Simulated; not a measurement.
# RbLuO2, Hartree-Fock: a self-consistent calculation at fixed positions

Program: an electronic-structure code (development build), plane waves with its own PAW datasets. The cell matches entry 1528053 of the Crystallography Open Database, at 1.030 times its volume per atom.

## Input

Lengths are in Å, energies in eV and positions fractional. Keys for the starting density, mixing and convergence are left out.

```yaml
crystal:
  lattice:
    - [3.433276, 0.0, 0.0]
    - [-1.716638, 2.973308, 0.0]
    - [0.0, -1.982202, 6.445804]
  atoms:
    - { symbol: Rb, position: [0.0, 0.0, 0.0] }
    - { symbol: Lu, position: [0.5, 0.0, 0.5] }
    - { symbol: O, position: [0.223, 0.446, 0.669] }
    - { symbol: O, position: [0.777, 0.554, 0.331] }
kpoints:
  mp_grid: { grid: [4, 4, 2], shift: [0, 0, 0] }
magnetization:
  spin_polarized: false
scf:
  occupations: { method: fermi_dirac }
hamiltonian:
  pseudopotentials: { kind: paw }
  xc: hf
basis:
  ecutwfc: 420
```

## Result

The hybrid ran on the mesh above. Its free energy and density were then corrected to a 6×6×3 mesh, by adding the change that a PBE run showed between the two meshes.

- Free energy: -18961.0899 eV per cell, -4740.2725 eV per atom (its zero depends on the PAW datasets)
- Valence electrons: 46
- k-points at the start of the run: 14
- Spin: not polarised

Electrons near each atom are the smooth valence density's integral over a sphere (radii in Å: Rb 1.40, Lu 1.40, O 0.95). The spheres may overlap, only waves up to 11 Å⁻¹ are summed, and the values aren't ionic charges.

| Atom | Electrons |
|---|---|
| Rb 1 | 7.52 |
| Lu 2 | 22.93 |
| O 3 | 5.84 |
| O 4 | 5.84 |

Long-wave Fourier components of the smooth valence density, as its integral over the cell times exp(-iG·r), in electrons:

| h k l | d, Å | Re | Im |
|---|---|---|---|
| 0 0 1 | 6.446 | -20.9 | 0.00 |
| 0 0 2 | 3.223 | 17.2 | 0.00 |
| 0 1 -1 | 2.939 | -11.3 | 0.00 |
| 1 0 0 | 2.939 | -11.3 | 0.00 |
| 1 -1 0 | 2.939 | -11.3 | 0.00 |
| 0 1 0 | 2.842 | 11.9 | 0.00 |
| 1 0 -1 | 2.842 | 11.9 | 0.00 |
| 1 -1 1 | 2.842 | 11.9 | 0.00 |
| 0 1 -2 | 2.533 | 25.2 | 0.00 |
| 1 0 1 | 2.533 | 25.2 | 0.00 |
| 1 -1 -1 | 2.533 | 25.2 | 0.00 |
| 0 1 1 | 2.357 | -6.19 | 0.00 |
| 1 0 -2 | 2.357 | -6.19 | 0.00 |
| 1 -1 2 | 2.357 | -6.19 | 0.00 |

This state isn't known to be the ground state.
